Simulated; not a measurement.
# I6Cs2Pt, a composed functional: a self-consistent calculation at fixed positions

Program: an electronic-structure code (development build), plane waves with its own PAW datasets. The cell is strained, with displaced atoms. It was generated, and needn't be a real material.

## Input

Lengths are in Å, energies in eV and positions fractional. Keys for the starting density, mixing and convergence are left out.

```yaml
crystal:
  lattice:
    - [-0.216753, 5.564088, 5.418776]
    - [5.796278, -0.224209, 5.426231]
    - [5.524614, 5.299879, 0.047455]
  atoms:
    - { symbol: I, position: [0.241659, 0.26661, 0.770582] }
    - { symbol: I, position: [0.768034, 0.750068, 0.250977] }
    - { symbol: I, position: [0.78243, 0.250824, 0.228252] }
    - { symbol: I, position: [0.232202, 0.730161, 0.772272] }
    - { symbol: I, position: [0.205933, 0.73958, 0.284044] }
    - { symbol: I, position: [0.76555, 0.249621, 0.739201] }
    - { symbol: Cs, position: [0.281873, 0.246859, 0.200742] }
    - { symbol: Cs, position: [0.711417, 0.771563, 0.76422] }
    - { symbol: Pt, position: [0.021697, 0.018708, 0.973825] }
kpoints:
  mp_grid: { grid: [2, 2, 2], shift: [0, 0, 0] }
magnetization:
  spin_polarized: false
scf:
  occupations: { method: fermi_dirac }
hamiltonian:
  pseudopotentials: { kind: paw }
  xc: { exchange: pbesol, correlation: pbesol, exx: { coeff: 0.157 } }
basis:
  ecutwfc: 420
```

## Result

The hybrid ran on the mesh above. Its free energy and density were then corrected to a 3×3×3 mesh, by adding the change that a PBEsol run showed between the two meshes.

- Free energy: -68314.3671 eV per cell, -7590.4852 eV per atom (its zero depends on the PAW datasets)
- Valence electrons: 138
- k-points at the start of the run: 8
- Spin: not polarised

Electrons near each atom are the smooth valence density's integral over a sphere (radii in Å: I 1.40, Cs 1.40, Pt 1.40). The spheres may overlap, only waves up to 11 Å⁻¹ are summed, and the values aren't ionic charges.

| Atom | Electrons |
|---|---|
| I 1 | 15.16 |
| I 2 | 15.07 |
| I 3 | 15.05 |
| I 4 | 15.06 |
| I 5 | 15.06 |
| I 6 | 15.09 |
| Cs 7 | 6.70 |
| Cs 8 | 6.68 |
| Pt 9 | 16.84 |

Long-wave Fourier components of the smooth valence density, as the integral over the cell of the density times exp(-iG·r), in electrons:

| h k l | d, Å | Re | Im |
|---|---|---|---|
| 0 1 0 | 6.605 | 12.6 | -1.94 |
| 1 0 0 | 6.595 | 25.6 | -2.00 |
| 1 1 1 | 6.278 | 13.9 | -1.17 |
| 0 0 1 | 6.205 | 20.0 | 2.98 |
| 0 1 1 | 5.752 | 31.5 | -6.18 |
| 1 0 1 | 5.529 | 31.2 | -5.83 |
| 1 1 0 | 5.399 | 29.2 | 2.78 |
| 1 -1 0 | 4.170 | -2.36 | 2.33 |
| 1 2 1 | 3.957 | -2.24 | 2.67 |
| 1 0 -1 | 3.916 | -4.15 | -0.76 |
| 2 1 1 | 3.878 | -2.30 | -1.76 |
| 0 1 -1 | 3.847 | -3.43 | -6.61 |
| 1 1 2 | 3.825 | -3.72 | -2.35 |
| 0 2 1 | 3.528 | 7.46 | -0.31 |

This state isn't known to be the ground state.
